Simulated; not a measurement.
# CeAs, a composed functional: a self-consistent calculation at fixed positions

Program: an electronic-structure code (development build), plane waves with its own PAW datasets. The cell matches entry 9008610 of the Crystallography Open Database, at 1.009 times its volume per atom.

## Input

Lengths are in Å, energies in eV and positions fractional. Keys for the starting density, mixing and convergence are left out.

```yaml
crystal:
  lattice:
    - [0.0, 3.03891157, 3.03891157]
    - [3.03891157, 0.0, 3.03891157]
    - [3.03891157, 3.03891157, 0.0]
  atoms:
    - { symbol: Ce, position: [0.0, 0.0, 0.0], spin: 1.0 }
    - { symbol: As, position: [0.5, 0.5, 0.5] }
kpoints:
  mp_grid: { grid: [5, 5, 5], shift: [0, 0, 0] }
magnetization:
  spin_polarized: true
scf:
  occupations: { method: methfessel_paxton, width: 0.0377 }
hamiltonian:
  pseudopotentials: { kind: paw }
  xc:
    exchange: hjs_pbesol
    correlation: pbesol
    exx: { coeff: 0.302, omega: 0.275 }
basis:
  ecutwfc: 420
```

## Result

- Free energy: -11350.6591 eV per cell, -5675.3295 eV per atom (its zero depends on the PAW datasets)
- Energy extrapolated to zero smearing: -11350.6590 eV per cell
- Valence electrons: 27
- k-points at the start of the run: 10
- Spin: collinear
- Total spin moment of the cell: about 1.0 μB

Electrons near each atom are the smooth valence density's integral over a sphere (radii in Å: Ce 1.40, As 1.40). The spheres may overlap, only waves up to 11 Å⁻¹ are summed, and the values aren't ionic charges. The spin moments are the program's own, from other spheres that don't overlap.

| Atom | Electrons | Spin moment, μB |
|---|---|---|
| Ce 1 | 9.24 | 1.00 |
| As 2 | 14.22 | -0.01 |

Long-wave Fourier components of the smooth valence density, as its integral over the cell times exp(-iG·r), in electrons:

| h k l | d, Å | Re | Im |
|---|---|---|---|
| 0 0 1 | 3.509 | -5.43 | 0.00 |
| 0 1 0 | 3.509 | -5.43 | 0.00 |
| 1 0 0 | 3.509 | -5.43 | 0.00 |
| 1 1 1 | 3.509 | -5.43 | 0.00 |
| 0 1 1 | 3.039 | 14.9 | 0.00 |
| 1 0 1 | 3.039 | 14.9 | 0.00 |
| 1 1 0 | 3.039 | 14.9 | 0.00 |
| 0 1 -1 | 2.149 | 9.70 | 0.00 |
| 1 0 -1 | 2.149 | 9.70 | 0.00 |
| 1 1 2 | 2.149 | 9.70 | 0.00 |
| 1 2 1 | 2.149 | 9.70 | 0.00 |
| 1 -1 0 | 2.149 | 9.70 | 0.00 |
| 2 1 1 | 2.149 | 9.70 | 0.00 |
| 0 1 2 | 1.833 | -5.44 | 0.00 |

This state isn't known to be the ground state. An open f shell has many self-consistent states, and a run often ends in a higher one.
